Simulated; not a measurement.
# Ta2O5, PBE: a self-consistent calculation at fixed positions

Program: an electronic-structure code (development build), plane waves with its own PAW datasets. The cell is strained, with displaced atoms. It was generated, and needn't be a real material.

## Input

Lengths are in Å, energies in eV and positions fractional. Keys for the starting density, mixing and convergence are left out.

```yaml
crystal:
  lattice:
    - [2.64665744, 2.38903166, 0.05943994]
    - [2.63982452, -2.38143374, -0.00756487]
    - [1.79445707, -0.07663018, -5.46318929]
  atoms:
    - { symbol: Ta, position: [0.1981745, 0.21249727, 0.74652639] }
    - { symbol: Ta, position: [0.80124886, 0.74820845, 0.27193777] }
    - { symbol: O, position: [0.38063636, 0.03702237, 0.06035707] }
    - { symbol: O, position: [0.97427302, 0.64598096, 0.9141485] }
    - { symbol: O, position: [0.79888651, 0.40161937, 0.66049392] }
    - { symbol: O, position: [0.58581813, 0.22845258, 0.3306135] }
    - { symbol: O, position: [0.20852183, 0.77991137, 0.51681381] }
kpoints:
  mp_grid: { grid: [5, 5, 4], shift: [0.0, 0.0, 0.0] }
magnetization:
  spin_polarized: false
scf:
  occupations: { method: tetrahedron }
  lower_state_search: "off"
hamiltonian:
  pseudopotentials: { kind: paw }
  xc: pbe
basis:
  ecutwfc: 420
```

## Result

- Free energy: -22701.7277 eV per cell, -3243.1040 eV per atom (its zero depends on the PAW datasets)
- Valence electrons: 56
- k-points at the start of the run: 51
- Spin: not polarised

Electrons near each atom are the smooth valence density's integral over a sphere (radii in Å: Ta 1.40, O 0.95). The spheres may overlap, only waves up to 11 Å⁻¹ are summed, and the values aren't ionic charges.

| Atom | Electrons |
|---|---|
| Ta 1 | 12.48 |
| Ta 2 | 11.49 |
| O 3 | 5.76 |
| O 4 | 5.80 |
| O 5 | 6.10 |
| O 6 | 5.86 |
| O 7 | 5.78 |

Long-wave Fourier components of the smooth valence density, as its integral over the cell times exp(-iG·r), in electrons:

| h k l | d, Å | Re | Im |
|---|---|---|---|
| 0 0 1 | 5.479 | -2.77 | 1.34 |
| 1 0 0 | 3.484 | 4.51 | -0.16 |
| 0 1 0 | 3.444 | 1.02 | 0.07 |
| 0 1 1 | 3.270 | 11.8 | -4.64 |
| 1 0 1 | 3.228 | 10.7 | 6.42 |
| 0 0 2 | 2.739 | -6.10 | 1.04 |
| 1 0 -1 | 2.717 | -7.98 | -9.65 |
| 0 1 -1 | 2.656 | -4.64 | 5.28 |
| 1 1 1 | 2.608 | -1.76 | 0.65 |
| 1 1 0 | 2.519 | -8.81 | -0.34 |
| 0 1 2 | 2.430 | -0.70 | 6.15 |
| 1 -1 0 | 2.385 | -3.33 | -14.4 |
| 1 0 2 | 2.383 | -4.02 | -6.17 |
| 1 1 2 | 2.219 | -3.15 | -0.72 |

This state isn't known to be the ground state.
